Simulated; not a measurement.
# Sb6Zn8La2, r2SCAN: a self-consistent calculation at fixed positions

Program: an electronic-structure code (development build), plane waves with its own PAW datasets. The cell is a known structure type with other elements put in, at an estimated volume, with no exact symmetry. It was generated, and needn't be a real material.

## Input

Lengths are in Å, energies in eV and positions fractional. Keys for the starting density, mixing and convergence are left out.

```yaml
crystal:
  lattice:
    - [4.5444711, 0.10150549, -0.02056656]
    - [2.36013638, 3.9651542, -0.00774615]
    - [-0.10856568, 0.01546697, 24.20211261]
  atoms:
    - { symbol: Sb, position: [0.666777, 0.695156, 0.748023] }
    - { symbol: Sb, position: [0.340638, 0.366012, 0.25843] }
    - { symbol: Sb, position: [0.676277, 0.638797, 0.087199] }
    - { symbol: Sb, position: [0.367571, 0.312384, 0.588555] }
    - { symbol: Sb, position: [0.667024, 0.681587, 0.415585] }
    - { symbol: Sb, position: [0.328059, 0.324941, 0.914115] }
    - { symbol: Zn, position: [0.673885, 0.684561, 0.612072] }
    - { symbol: Zn, position: [0.342671, 0.3385, 0.10578] }
    - { symbol: Zn, position: [0.665385, 0.690502, 0.883072] }
    - { symbol: Zn, position: [0.345598, 0.363289, 0.391378] }
    - { symbol: Zn, position: [0.687009, 0.672802, 0.199675] }
    - { symbol: Zn, position: [0.303548, 0.332541, 0.687581] }
    - { symbol: Zn, position: [0.665188, 0.652402, 0.303147] }
    - { symbol: Zn, position: [0.376938, 0.341239, 0.802849] }
    - { symbol: La, position: [0.994054, 0.03177, 0.996432] }
    - { symbol: La, position: [0.019663, 0.004273, 0.497185] }
kpoints:
  mp_grid: { grid: [5, 5, 1], shift: [0.0, 0.0, 0.5] }
magnetization:
  spin_polarized: false
scf:
  occupations: { method: cold, width: 0.0138 }
  lower_state_search: "off"
hamiltonian:
  pseudopotentials: { kind: paw }
  xc: r2scan
basis:
  ecutwfc: 500
```

## Result

- Free energy: -78132.2761 eV per cell, -4883.2673 eV per atom (its zero depends on the PAW datasets)
- Energy extrapolated to zero smearing: -78132.2761 eV per cell
- Valence electrons: 208
- k-points at the start of the run: 13
- Spin: not polarised

Electrons near each atom are the smooth valence density's integral over a sphere (radii in Å: Sb 1.40, Zn 1.40, La 1.40). The spheres may overlap, only waves up to 11 Å⁻¹ are summed, and the values aren't ionic charges.

| Atom | Electrons |
|---|---|
| Sb 1 | 13.04 |
| Sb 2 | 13.09 |
| Sb 3 | 13.25 |
| Sb 4 | 13.32 |
| Sb 5 | 13.29 |
| Sb 6 | 13.27 |
| Zn 7 | 11.18 |
| Zn 8 | 11.15 |
| Zn 9 | 11.12 |
| Zn 10 | 11.14 |
| Zn 11 | 11.04 |
| Zn 12 | 11.18 |
| Zn 13 | 11.18 |
| Zn 14 | 11.03 |
| La 15 | 8.18 |
| La 16 | 8.19 |

Long-wave Fourier components of the smooth valence density, as its integral over the cell times exp(-iG·r), in electrons:

| h k l | d, Å | Re | Im |
|---|---|---|---|
| 0 0 1 | 24.201 | -1.95 | 0.83 |
| 0 0 2 | 12.101 | -9.40 | 1.00 |
| 0 0 3 | 8.067 | 3.63 | 0.54 |
| 0 0 4 | 6.050 | -19.2 | -1.62 |
| 0 0 5 | 4.840 | -2.66 | -8.50 |
| 0 0 6 | 4.034 | -54.5 | 6.57 |
| 1 1 0 | 4.006 | -56.6 | 3.74 |
| 1 1 -1 | 3.957 | 11.2 | 4.69 |
| 1 1 1 | 3.948 | -9.73 | -7.69 |
| 0 1 0 | 3.912 | -58.2 | 1.52 |
| 0 1 1 | 3.862 | 10.0 | 4.95 |
| 0 1 -1 | 3.860 | -11.4 | -9.19 |
| 1 0 0 | 3.853 | -60.2 | 3.46 |
| 1 1 -2 | 3.811 | 23.0 | -5.16 |

This state isn't known to be the ground state.
